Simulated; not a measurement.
# HfLi, PBE: a self-consistent calculation at fixed positions

Program: an electronic-structure code (development build), plane waves with its own PAW datasets. The system is an isolated atom, molecule or cluster in a periodic box.

## Input

Lengths are in Å, energies in eV and positions fractional. Keys for the starting density, mixing and convergence are left out.

```yaml
crystal:
  lattice:
    - [7.748139, 0.0, 0.0]
    - [0.0, 11.561409, 0.0]
    - [0.0, 0.0, 8.746821]
  atoms:
    - { symbol: Hf, position: [0.816714, 0.473951, 0.767856] }
    - { symbol: Li, position: [0.875375, 0.236733, 0.924305] }
kpoints:
  mp_grid: { grid: [1, 1, 1], shift: [0.0, 0.0, 0.0] }
magnetization:
  spin_polarized: false
scf:
  occupations: { method: fermi_dirac }
  lower_state_search: "off"
hamiltonian:
  pseudopotentials: { kind: paw }
  xc: pbe
basis:
  ecutwfc: 420
```

## Result

- Free energy: -15918.4057 eV per cell, -7959.2028 eV per atom (its zero depends on the PAW datasets)
- Energy extrapolated to zero smearing: -15918.1917 eV per cell
- Valence electrons: 29
- k-points at the start of the run: 1
- Spin: not polarised

Electrons near each atom are the smooth valence density's integral over a sphere (radii in Å: Hf 1.40, Li 1.40). The spheres may overlap, only waves up to 11 Å⁻¹ are summed, and the values aren't ionic charges.

| Atom | Electrons |
|---|---|
| Hf 1 | 23.67 |
| Li 2 | 2.32 |

Long-wave Fourier components of the smooth valence density, as its integral over the cell times exp(-iG·r), in electrons:

| h k l | d, Å | Re | Im |
|---|---|---|---|
| 0 1 0 | 11.561 | -24.6 | -6.91 |
| 0 0 1 | 8.747 | 5.10 | 25.6 |
| 1 0 0 | 7.748 | 11.6 | 23.8 |
| 0 1 1 | 6.976 | 2.57 | -25.7 |
| 0 1 -1 | 6.976 | -7.66 | 20.5 |
| 1 1 0 | 6.436 | -3.98 | -24.1 |
| 1 -1 0 | 6.436 | -14.6 | -17.6 |
| 1 0 1 | 5.800 | -18.9 | 13.9 |
| 1 0 -1 | 5.800 | 23.9 | -6.14 |
| 0 2 0 | 5.781 | 19.1 | 7.16 |
| 1 1 1 | 5.184 | 22.8 | -8.43 |
| 1 1 -1 | 5.184 | -21.1 | 0.88 |
| 1 -1 1 | 5.184 | 14.7 | -13.5 |
| 1 -1 -1 | 5.184 | -20.2 | 12.3 |

This state isn't known to be the ground state.
